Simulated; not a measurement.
# SnB2O6Mg, PBE0: a self-consistent calculation at fixed positions

Program: an electronic-structure code (development build), plane waves with its own PAW datasets. The cell is strained, with displaced atoms. It was generated, and needn't be a real material.

## Input

Lengths are in Å, energies in eV and positions fractional. Keys for the starting density, mixing and convergence are left out.

```yaml
crystal:
  lattice:
    - [2.431168, 4.122413, 0.025165]
    - [-2.299407, 4.046341, -0.030914]
    - [-2.284035, 1.31991, 4.981454]
  atoms:
    - { symbol: Sn, position: [0.504947, 0.9879, 0.505652] }
    - { symbol: B, position: [0.255641, 0.471967, 0.810739] }
    - { symbol: B, position: [0.746693, 0.530098, 0.196461] }
    - { symbol: O, position: [0.521299, 0.245358, 0.738054] }
    - { symbol: O, position: [0.229978, 0.797042, 0.733423] }
    - { symbol: O, position: [0.977926, 0.512381, 0.730848] }
    - { symbol: O, position: [0.47105, 0.75905, 0.264116] }
    - { symbol: O, position: [0.76277, 0.218694, 0.25896] }
    - { symbol: O, position: [0.023313, 0.500713, 0.260901] }
    - { symbol: Mg, position: [0.002694, 0.990958, 0.008759] }
kpoints:
  mp_grid: { grid: [3, 3, 2], shift: [0, 0, 0] }
magnetization:
  spin_polarized: false
scf:
  occupations: { method: methfessel_paxton, width: 0.2764 }
hamiltonian:
  pseudopotentials: { kind: paw }
  xc: pbe0
basis:
  ecutwfc: 420
```

## Result

The hybrid ran on the mesh above. Its free energy and density were then corrected to a 5×5×4 mesh, by adding the change that a PBE run showed between the two meshes.

- Free energy: -11672.9353 eV per cell, -1167.2935 eV per atom (its zero depends on the PAW datasets)
- Valence electrons: 66
- k-points at the start of the run: 10
- Spin: not polarised

Electrons near each atom are the smooth valence density's integral over a sphere (radii in Å: Sn 1.40, B 1.15, O 0.95, Mg 1.40). The spheres may overlap, only waves up to 11 Å⁻¹ are summed, and the values aren't ionic charges.

| Atom | Electrons |
|---|---|
| Sn 1 | 12.29 |
| B 2 | 5.84 |
| B 3 | 5.94 |
| O 4 | 5.91 |
| O 5 | 5.97 |
| O 6 | 6.00 |
| O 7 | 5.92 |
| O 8 | 5.99 |
| O 9 | 5.99 |
| Mg 10 | 9.33 |

Long-wave Fourier components of the smooth valence density, as the integral over the cell of the density times exp(-iG·r), in electrons:

| h k l | d, Å | Re | Im |
|---|---|---|---|
| 0 0 1 | 5.009 | -3.91 | -0.15 |
| 1 0 0 | 4.021 | -0.76 | -0.08 |
| 1 1 0 | 3.942 | -1.04 | 0.09 |
| 0 1 1 | 3.877 | -1.55 | -0.31 |
| 1 0 -1 | 3.603 | 6.77 | 0.38 |
| 0 1 0 | 3.587 | 6.69 | 1.42 |
| 1 1 1 | 3.584 | 6.45 | 0.00 |
| 1 0 1 | 2.813 | 22.3 | -0.71 |
| 1 1 -1 | 2.767 | 22.5 | 1.51 |
| 0 1 2 | 2.721 | 21.8 | -0.26 |
| 0 0 2 | 2.505 | -11.7 | -1.84 |
| 0 1 -1 | 2.435 | -0.31 | -0.59 |
| 1 1 2 | 2.418 | -0.86 | -0.34 |
| 1 0 -2 | 2.412 | -1.11 | 1.00 |

This state isn't known to be the ground state.
